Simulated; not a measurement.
# Y4Pd2, r2SCAN: a self-consistent calculation at fixed positions

Program: an electronic-structure code (development build), plane waves with its own PAW datasets. The cell is a known structure type with other elements put in, then strained and with its atoms displaced. It was generated, and needn't be a real material.

## Input

Lengths are in Å, energies in eV and positions fractional. Keys for the starting density, mixing and convergence are left out.

```yaml
crystal:
  lattice:
    - [-0.041728, -0.084842, 5.843802]
    - [3.629661, -3.675554, 2.94876]
    - [3.507119, 3.511283, -3.000751]
  atoms:
    - { symbol: "Y", position: [0.649457, 0.508005, 0.828024] }
    - { symbol: "Y", position: [0.163708, 0.186764, 0.509057] }
    - { symbol: "Y", position: [0.339938, 0.506806, 0.194047] }
    - { symbol: "Y", position: [0.820948, 0.824935, 0.504038] }
    - { symbol: Pd, position: [0.235162, 0.011645, 0.006901] }
    - { symbol: Pd, position: [0.741921, 0.9888, 0.981241] }
kpoints:
  mp_grid: { grid: [4, 4, 4], shift: [0.0, 0.0, 0.0] }
magnetization:
  spin_polarized: false
scf:
  occupations: { method: tetrahedron }
  lower_state_search: "off"
hamiltonian:
  pseudopotentials: { kind: paw }
  xc: r2scan
basis:
  ecutwfc: 500
```

## Result

- Free energy: -29413.4516 eV per cell, -4902.2419 eV per atom (its zero depends on the PAW datasets)
- Valence electrons: 80
- k-points at the start of the run: 36
- Spin: not polarised

Electrons near each atom are the smooth valence density's integral over a sphere (radii in Å: Y 1.40, Pd 1.40). The spheres may overlap, only waves up to 11 Å⁻¹ are summed, and the values aren't ionic charges.

| Atom | Electrons |
|---|---|
| Y 1 | 8.87 |
| Y 2 | 8.87 |
| Y 3 | 8.86 |
| Y 4 | 8.88 |
| Pd 5 | 17.35 |
| Pd 6 | 17.37 |

Long-wave Fourier components of the smooth valence density, as its integral over the cell times exp(-iG·r), in electrons:

| h k l | d, Å | Re | Im |
|---|---|---|---|
| 0 1 0 | 5.150 | 21.2 | 0.48 |
| 0 0 1 | 4.916 | 20.8 | 1.35 |
| 1 1 -1 | 4.577 | 1.82 | 0.05 |
| 1 0 -1 | 4.553 | 3.57 | 0.26 |
| 1 1 0 | 4.485 | -2.11 | -0.33 |
| 1 0 0 | 4.445 | -0.73 | 0.11 |
| 0 1 1 | 3.565 | 16.0 | 1.93 |
| 0 1 -1 | 3.547 | 15.9 | -1.17 |
| 2 1 -1 | 2.921 | -2.70 | -0.49 |
| 1 2 -1 | 2.856 | 13.8 | 0.18 |
| 1 -1 -1 | 2.838 | -10.7 | -1.84 |
| 1 2 0 | 2.837 | -17.6 | 0.38 |
| 1 -1 0 | 2.807 | 17.0 | 1.39 |
| 1 1 -2 | 2.790 | -12.3 | -1.68 |

This state isn't known to be the ground state.
